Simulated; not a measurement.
# SrF6Cr, PBE +U: a self-consistent calculation at fixed positions

Program: an electronic-structure code (development build), plane waves with its own PAW datasets. The cell is strained, with displaced atoms. It was generated, and needn't be a real material.

## Input

Lengths are in Å, energies in eV and positions fractional. Keys for the starting density, mixing and convergence are left out.

```yaml
crystal:
  lattice:
    - [3.629609, 2.096203, 2.336884]
    - [-3.629485, 2.095453, 2.337363]
    - [-0.000587, -4.193187, 2.338497]
  atoms:
    - { symbol: Sr, position: [0.499318, 0.492356, 0.520462] }
    - { symbol: F, position: [0.29017, 0.879163, 0.279744] }
    - { symbol: F, position: [0.232947, 0.234981, 0.87817] }
    - { symbol: F, position: [0.874783, 0.283905, 0.267526] }
    - { symbol: F, position: [0.713244, 0.14182, 0.745983] }
    - { symbol: F, position: [0.127494, 0.722868, 0.75825] }
    - { symbol: F, position: [0.724796, 0.741434, 0.127047] }
    - { symbol: Cr, position: [0.041655, 0.969187, 0.012399] }
kpoints:
  mp_grid: { grid: [4, 4, 4], shift: [0.5, 0.5, 0.5] }
magnetization:
  spin_polarized: true
scf:
  occupations: { method: cold, width: 0.0218 }
hamiltonian:
  pseudopotentials: { kind: paw }
  xc: pbe
  hubbard:
    projectors: all-electron-ortho-atomic
    sites: [{ species: Cr, l: d, u: 5.27, j: 0.83 }]
basis:
  ecutwfc: 420
```

## Result

- Free energy: -11774.5634 eV per cell, -1471.8204 eV per atom (its zero depends on the PAW datasets)
- Energy extrapolated to zero smearing: -11774.5634 eV per cell
- Valence electrons: 66
- k-points at the start of the run: 32
- Spin: collinear
- Total spin moment of the cell: about 2.0 μB

Electrons near each atom are the smooth valence density's integral over a sphere (radii in Å: Sr 1.40, F 0.96, Cr 1.40). The spheres may overlap, only waves up to 11 Å⁻¹ are summed, and the values aren't ionic charges. The spin moments are the program's own, from other spheres that don't overlap.

| Atom | Electrons | Spin moment, μB |
|---|---|---|
| Sr 1 | 7.95 | 0.00 |
| F 2 | 6.74 | 0.01 |
| F 3 | 6.74 | -0.02 |
| F 4 | 6.67 | -0.02 |
| F 5 | 6.67 | -0.03 |
| F 6 | 6.78 | 0.02 |
| F 7 | 6.67 | -0.04 |
| Cr 8 | 15.01 | 1.58 |

Eigenvalues of the Hubbard occupation matrices (spin up; spin down):

- Cr 8 3d: 0.31 0.34 0.35 0.97 0.98; 0.11 0.12 0.19 0.28 0.30

Long-wave Fourier components of the smooth valence density, as its integral over the cell times exp(-iG·r), in electrons:

| h k l | d, Å | Re | Im |
|---|---|---|---|
| 0 0 1 | 4.683 | 11.8 | -0.05 |
| 0 1 0 | 4.681 | 10.7 | 1.18 |
| 1 0 0 | 4.681 | 9.66 | -2.76 |
| 1 0 -1 | 3.631 | 9.96 | -2.09 |
| 0 1 -1 | 3.630 | 9.14 | 3.48 |
| 1 -1 0 | 3.630 | 5.95 | -4.61 |
| 0 1 1 | 3.063 | 18.2 | 1.28 |
| 1 0 1 | 3.062 | 18.2 | -2.57 |
| 1 1 0 | 3.062 | 15.5 | -3.32 |
| 1 -1 -1 | 2.869 | 11.4 | -2.81 |
| 1 1 -1 | 2.869 | 14.0 | -1.95 |
| 1 -1 1 | 2.869 | 13.2 | -3.79 |
| 0 0 2 | 2.341 | -7.33 | 0.96 |
| 0 2 0 | 2.340 | -8.17 | 2.28 |

This state isn't known to be the ground state.
